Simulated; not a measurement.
# Zr2O2Si2, PBEsol: a self-consistent calculation at fixed positions

Program: an electronic-structure code (development build), plane waves with its own PAW datasets. The cell is strained, with displaced atoms. It was generated, and needn't be a real material.

## Input

Lengths are in Å, energies in eV and positions fractional. Keys for the starting density, mixing and convergence are left out.

```yaml
crystal:
  lattice:
    - [3.51513, 0.004537, 0.002346]
    - [0.004537, 3.499719, 0.010272]
    - [0.005284, 0.023141, 7.930763]
  atoms:
    - { symbol: Zr, position: [0.983697, 0.472523, 0.254037] }
    - { symbol: Zr, position: [0.431405, 0.9344, 0.703915] }
    - { symbol: O, position: [0.118007, 0.363875, 0.59772] }
    - { symbol: O, position: [0.527228, 0.985543, 0.382603] }
    - { symbol: Si, position: [0.002925, 0.889063, 0.017115] }
    - { symbol: Si, position: [0.540078, 0.511298, 0.974501] }
kpoints:
  mp_grid: { grid: [5, 5, 3], shift: [0.5, 0.0, 0.0] }
magnetization:
  spin_polarized: false
scf:
  occupations: { method: fermi_dirac, width: 0.0292 }
  lower_state_search: "off"
hamiltonian:
  pseudopotentials: { kind: paw }
  xc: pbesol
basis:
  ecutwfc: 420
```

## Result

- Free energy: -10623.7104 eV per cell, -1770.6184 eV per atom (its zero depends on the PAW datasets)
- Energy extrapolated to zero smearing: -10623.7092 eV per cell
- Valence electrons: 44
- k-points at the start of the run: 38
- Spin: not polarised

Electrons near each atom are the smooth valence density's integral over a sphere (radii in Å: Zr 1.40, O 0.95, Si 1.40). The spheres may overlap, only waves up to 11 Å⁻¹ are summed, and the values aren't ionic charges.

| Atom | Electrons |
|---|---|
| Zr 1 | 9.94 |
| Zr 2 | 9.95 |
| O 3 | 5.55 |
| O 4 | 5.44 |
| Si 5 | 3.95 |
| Si 6 | 3.83 |

Long-wave Fourier components of the smooth valence density, as its integral over the cell times exp(-iG·r), in electrons:

| h k l | d, Å | Re | Im |
|---|---|---|---|
| 0 0 1 | 7.931 | -5.59 | -0.86 |
| 0 0 2 | 3.965 | -8.06 | -3.32 |
| 1 0 0 | 3.515 | -0.52 | -4.28 |
| 0 1 0 | 3.500 | 0.79 | -0.49 |
| 1 0 1 | 3.215 | 7.70 | -4.02 |
| 1 0 -1 | 3.212 | -3.38 | 10.1 |
| 0 1 1 | 3.209 | -3.88 | 9.47 |
| 0 1 -1 | 3.195 | -1.70 | -3.57 |
| 0 0 3 | 2.644 | 8.57 | 2.38 |
| 1 0 2 | 2.632 | -5.02 | -4.02 |
| 0 1 2 | 2.632 | -1.68 | 2.27 |
| 1 0 -2 | 2.629 | 4.01 | 5.14 |
| 0 1 -2 | 2.616 | 2.46 | -4.83 |
| 1 1 0 | 2.483 | -14.2 | -4.65 |

This state isn't known to be the ground state.
